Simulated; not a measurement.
# Ga9K3, r2SCAN: a self-consistent calculation at fixed positions

Program: an electronic-structure code (development build), plane waves with its own PAW datasets. The cell matches entry 1523230 of the Crystallography Open Database, at 1.041 times its volume per atom.

## Input

Lengths are in Å, energies in eV and positions fractional. Keys for the starting density, mixing and convergence are left out.

```yaml
crystal:
  lattice:
    - [0.0, 6.361741, 0.0]
    - [6.361741, 0.0, 0.0]
    - [3.18087, 3.18087, -7.4982]
  atoms:
    - { symbol: Ga, position: [0.3931, 0.6985, 0.2138] }
    - { symbol: Ga, position: [0.3015, 0.6069, 0.7862] }
    - { symbol: Ga, position: [0.3931, 0.0877, 0.2138] }
    - { symbol: Ga, position: [0.9123, 0.6069, 0.7862] }
    - { symbol: Ga, position: [0.2217, 0.428, 0.5566] }
    - { symbol: Ga, position: [0.572, 0.7783, 0.4434] }
    - { symbol: Ga, position: [0.2217, 0.0154, 0.5566] }
    - { symbol: Ga, position: [0.9846, 0.7783, 0.4434] }
    - { symbol: K, position: [0.8725, 0.3725, 0.255] }
    - { symbol: K, position: [0.6275, 0.1275, 0.745] }
    - { symbol: K, position: [0.0, 0.0, 0.0] }
    - { symbol: Ga, position: [0.5, 0.5, 0.0] }
kpoints:
  mp_grid: { grid: [3, 3, 3], shift: [0.0, 0.0, 0.0] }
magnetization:
  spin_polarized: false
scf:
  occupations: { method: fermi_dirac, width: 0.0131 }
  lower_state_search: "off"
hamiltonian:
  pseudopotentials: { kind: paw }
  xc: r2scan
basis:
  ecutwfc: 500
```

## Result

- Free energy: -38742.2902 eV per cell, -3228.5242 eV per atom (its zero depends on the PAW datasets)
- Energy extrapolated to zero smearing: -38742.2902 eV per cell
- Valence electrons: 144
- k-points at the start of the run: 6
- Spin: not polarised

Electrons near each atom are the smooth valence density's integral over a sphere (radii in Å: Ga 1.40, K 1.40). The spheres may overlap, only waves up to 11 Å⁻¹ are summed, and the values aren't ionic charges.

| Atom | Electrons |
|---|---|
| Ga 1 | 12.02 |
| Ga 2 | 12.02 |
| Ga 3 | 12.02 |
| Ga 4 | 12.02 |
| Ga 5 | 11.94 |
| Ga 6 | 11.94 |
| Ga 7 | 11.94 |
| Ga 8 | 11.94 |
| K 9 | 7.86 |
| K 10 | 7.86 |
| K 11 | 7.84 |
| Ga 12 | 12.12 |

Long-wave Fourier components of the smooth valence density, as its integral over the cell times exp(-iG·r), in electrons:

| h k l | d, Å | Re | Im |
|---|---|---|---|
| 0 0 1 | 7.498 | -14.9 | 0.00 |
| 0 1 1 | 5.857 | -11.1 | -25.6 |
| 1 0 1 | 5.857 | -11.1 | 25.6 |
| 0 1 0 | 5.857 | -11.1 | 25.6 |
| 1 0 0 | 5.857 | -11.1 | -25.6 |
| 1 1 1 | 4.498 | 1.32 | 0.00 |
| 1 -1 0 | 4.498 | 1.32 | 0.00 |
| 0 1 2 | 3.931 | -11.8 | -3.97 |
| 1 0 2 | 3.931 | -11.8 | 3.97 |
| 0 1 -1 | 3.931 | -11.8 | 3.97 |
| 1 0 -1 | 3.931 | -11.8 | -3.97 |
| 1 1 2 | 3.857 | 2.94 | 0.00 |
| 1 1 0 | 3.857 | 2.94 | 0.00 |
| 1 -1 1 | 3.857 | 2.94 | 0.00 |

This state isn't known to be the ground state.
